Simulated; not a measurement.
# RbS, r2SCAN: a self-consistent calculation at fixed positions

Program: an electronic-structure code (development build), plane waves with its own PAW datasets. The cell is a known structure type with other elements put in, at an estimated volume. It was generated, and needn't be a real material.

## Input

Lengths are in Å, energies in eV and positions fractional. Keys for the starting density, mixing and convergence are left out.

```yaml
crystal:
  lattice:
    - [4.162893, 0.0, 0.0]
    - [0.0, 4.162893, 0.0]
    - [0.0, 0.0, 4.162893]
  atoms:
    - { symbol: Rb, position: [0.0, 0.0, 0.0] }
    - { symbol: S, position: [0.5, 0.5, 0.5] }
kpoints:
  mp_grid: { grid: [4, 4, 4], shift: [0.0, 0.0, 0.0] }
magnetization:
  spin_polarized: false
scf:
  occupations: { method: fermi_dirac }
  lower_state_search: "off"
hamiltonian:
  pseudopotentials: { kind: paw }
  xc: r2scan
basis:
  ecutwfc: 500
```

## Result

- Free energy: -4184.8957 eV per cell, -2092.4479 eV per atom (its zero depends on the PAW datasets)
- Energy extrapolated to zero smearing: -4184.8441 eV per cell
- Valence electrons: 15
- k-points at the start of the run: 10
- Spin: not polarised

Electrons near each atom are the smooth valence density's integral over a sphere (radii in Å: Rb 1.40, S 1.32). The spheres may overlap, only waves up to 11 Å⁻¹ are summed, and the values aren't ionic charges.

| Atom | Electrons |
|---|---|
| Rb 1 | 7.45 |
| S 2 | 4.98 |

Long-wave Fourier components of the smooth valence density, as the integral over the cell of the density times exp(-iG·r), in electrons:

| h k l | d, Å | Re | Im |
|---|---|---|---|
| 0 0 1 | 4.163 | 1.74 | 0.00 |
| 0 1 0 | 4.163 | 1.74 | 0.00 |
| 1 0 0 | 4.163 | 1.74 | 0.00 |
| 0 1 1 | 2.944 | 6.54 | 0.00 |
| 0 1 -1 | 2.944 | 6.54 | 0.00 |
| 1 0 1 | 2.944 | 6.54 | 0.00 |
| 1 0 -1 | 2.944 | 6.54 | 0.00 |
| 1 1 0 | 2.944 | 6.54 | 0.00 |
| 1 -1 0 | 2.944 | 6.54 | 0.00 |
| 1 1 1 | 2.403 | 1.47 | 0.00 |
| 1 1 -1 | 2.403 | 1.47 | 0.00 |
| 1 -1 1 | 2.403 | 1.47 | 0.00 |
| 1 -1 -1 | 2.403 | 1.47 | 0.00 |
| 0 0 2 | 2.081 | 2.97 | 0.00 |

This state isn't known to be the ground state.
